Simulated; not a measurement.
# CeAu2In, PBEsol: a self-consistent calculation at fixed positions

Program: an electronic-structure code (development build), plane waves with its own PAW datasets. The cell is disordered. It was generated, and needn't be a real material.

## Input

Lengths are in Å, energies in eV and positions fractional. Keys for the starting density, mixing and convergence are left out.

```yaml
crystal:
  lattice:
    - [4.126419, 0.341493, 0.037888]
    - [-0.47719, 5.091327, 0.566412]
    - [-0.367286, 0.369274, 4.751553]
  atoms:
    - { symbol: Ce, position: [0.050832, 0.065935, 0.565727], spin: 2.0 }
    - { symbol: Au, position: [0.590603, 0.90761, 0.061773] }
    - { symbol: Au, position: [0.011622, 0.515395, 0.025642] }
    - { symbol: In, position: [0.485798, 0.555232, 0.645278] }
kpoints:
  mp_grid: { grid: [4, 4, 4], shift: [0.5, 0.5, 0.0] }
magnetization:
  spin_polarized: true
scf:
  occupations: { method: fermi_dirac }
hamiltonian:
  pseudopotentials: { kind: paw }
  xc: pbesol
basis:
  ecutwfc: 420
```

## Result

- Free energy: -38025.2750 eV per cell, -9506.3187 eV per atom (its zero depends on the PAW datasets)
- Valence electrons: 63
- Spin: collinear
- Total spin moment of the cell: about 1.0 μB

Electrons near each atom are the smooth valence density's integral over a sphere (radii in Å: Ce 1.40, Au 1.40, In 1.40). The spheres may overlap, only waves up to 11 Å⁻¹ are summed, and the values aren't ionic charges. The spin moments are the program's own, from other spheres that don't overlap.

| Atom | Electrons | Spin moment, μB |
|---|---|---|
| Ce 1 | 9.28 | 0.82 |
| Au 2 | 17.82 | 0.00 |
| Au 3 | 17.86 | 0.00 |
| In 4 | 11.55 | 0.01 |

Long-wave Fourier components of the smooth valence density, as its integral over the cell times exp(-iG·r), in electrons:

| h k l | d, Å | Re | Im |
|---|---|---|---|
| 0 1 0 | 5.048 | -4.83 | 10.4 |
| 0 0 1 | 4.682 | 16.3 | 2.81 |
| 1 0 0 | 4.133 | -0.67 | 3.77 |
| 0 1 1 | 3.819 | -1.29 | 2.28 |
| 1 1 0 | 3.201 | -13.1 | -3.38 |
| 1 0 -1 | 3.196 | -0.56 | 9.54 |
| 1 -1 0 | 3.195 | -5.20 | 14.8 |
| 0 1 -1 | 3.144 | -3.51 | 13.4 |
| 1 0 1 | 3.010 | 6.44 | 4.43 |
| 1 -1 -1 | 2.874 | -24.4 | -3.40 |
| 1 1 1 | 2.741 | -24.4 | 17.3 |
| 1 1 -1 | 2.554 | -27.3 | -6.55 |
| 0 2 0 | 2.524 | 20.6 | 0.67 |
| 1 -1 1 | 2.453 | -18.1 | 14.4 |

This state isn't known to be the ground state. An open f shell has many self-consistent states, and a run often ends in a higher one.
